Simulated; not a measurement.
# In2Sb4S7Cl2Se, r2SCAN: a self-consistent calculation at fixed positions

Program: an electronic-structure code (development build), plane waves with its own PAW datasets. The cell is a crystal's, with a point defect. It was generated, and needn't be a real material.

## Input

Lengths are in Å, energies in eV and positions fractional. Keys for the starting density, mixing and convergence are left out.

```yaml
crystal:
  lattice:
    - [0.020572, 3.816591, -0.034625]
    - [9.736151, -1.855218, 0.096658]
    - [-4.573505, 1.975129, -10.232947]
  atoms:
    - { symbol: In, position: [0.09454, 0.893191, 0.551195] }
    - { symbol: In, position: [0.789441, 0.129167, 0.465476] }
    - { symbol: Sb, position: [0.476927, 0.663945, 0.772711] }
    - { symbol: Sb, position: [0.518549, 0.313165, 0.217425] }
    - { symbol: Sb, position: [0.796473, 0.69663, 0.097597] }
    - { symbol: Sb, position: [0.183767, 0.32076, 0.912836] }
    - { symbol: S, position: [0.227367, 0.513196, 0.137063] }
    - { symbol: S, position: [0.778922, 0.52719, 0.894828] }
    - { symbol: S, position: [0.435957, 0.835584, 0.018735] }
    - { symbol: S, position: [0.657779, 0.192213, 0.978033] }
    - { symbol: S, position: [0.996522, 0.850935, 0.79434] }
    - { symbol: S, position: [0.965036, 0.129235, 0.211044] }
    - { symbol: Cl, position: [0.552904, 0.685704, 0.475789] }
    - { symbol: Cl, position: [0.312169, 0.293462, 0.536699] }
    - { symbol: Se, position: [0.252282, 0.953949, 0.332658] }
    - { symbol: S, position: [0.66863, 0.051749, 0.638482] }
kpoints:
  mp_grid: { grid: [5, 2, 2], shift: [0.5, 0.0, 0.5] }
magnetization:
  spin_polarized: false
scf:
  occupations: { method: gaussian, width: 0.2684 }
  lower_state_search: "off"
hamiltonian:
  pseudopotentials: { kind: paw }
  xc: r2scan
basis:
  ecutwfc: 500
```

## Result

- Free energy: -51211.6121 eV per cell, -3200.7258 eV per atom (its zero depends on the PAW datasets)
- Energy extrapolated to zero smearing: -51211.6121 eV per cell
- Valence electrons: 158
- k-points at the start of the run: 10
- Spin: not polarised

Electrons near each atom are the smooth valence density's integral over a sphere (radii in Å: In 1.40, Sb 1.40, S 1.32, Cl 1.28, Se 1.40). The spheres may overlap, only waves up to 11 Å⁻¹ are summed, and the values aren't ionic charges.

| Atom | Electrons |
|---|---|
| In 1 | 11.51 |
| In 2 | 11.71 |
| Sb 3 | 12.96 |
| Sb 4 | 12.96 |
| Sb 5 | 13.18 |
| Sb 6 | 13.07 |
| S 7 | 5.37 |
| S 8 | 5.59 |
| S 9 | 5.29 |
| S 10 | 5.44 |
| S 11 | 5.29 |
| S 12 | 5.26 |
| Cl 13 | 6.22 |
| Cl 14 | 6.35 |
| Se 15 | 15.19 |
| S 16 | 5.61 |

Long-wave Fourier components of the smooth valence density, as its integral over the cell times exp(-iG·r), in electrons:

| h k l | d, Å | Re | Im |
|---|---|---|---|
| 0 0 1 | 10.177 | 2.82 | -8.77 |
| 0 1 0 | 8.859 | 11.1 | 2.28 |
| 0 1 -1 | 8.721 | -21.4 | 10.1 |
| 0 1 1 | 5.621 | -44.2 | -8.74 |
| 0 1 -2 | 5.516 | -2.54 | -9.13 |
| 0 0 2 | 5.088 | 8.40 | 3.21 |
| 0 2 -1 | 4.872 | -21.8 | 6.03 |
| 0 2 0 | 4.429 | -19.3 | 1.90 |
| 0 2 -2 | 4.360 | -2.27 | -9.05 |
| 0 1 2 | 3.783 | 14.6 | 0.76 |
| 0 1 -3 | 3.729 | -18.4 | -0.19 |
| 1 0 0 | 3.729 | -8.70 | -5.75 |
| 1 -1 1 | 3.727 | -16.8 | 8.08 |
| 1 0 1 | 3.637 | -1.77 | 6.72 |

This state isn't known to be the ground state.
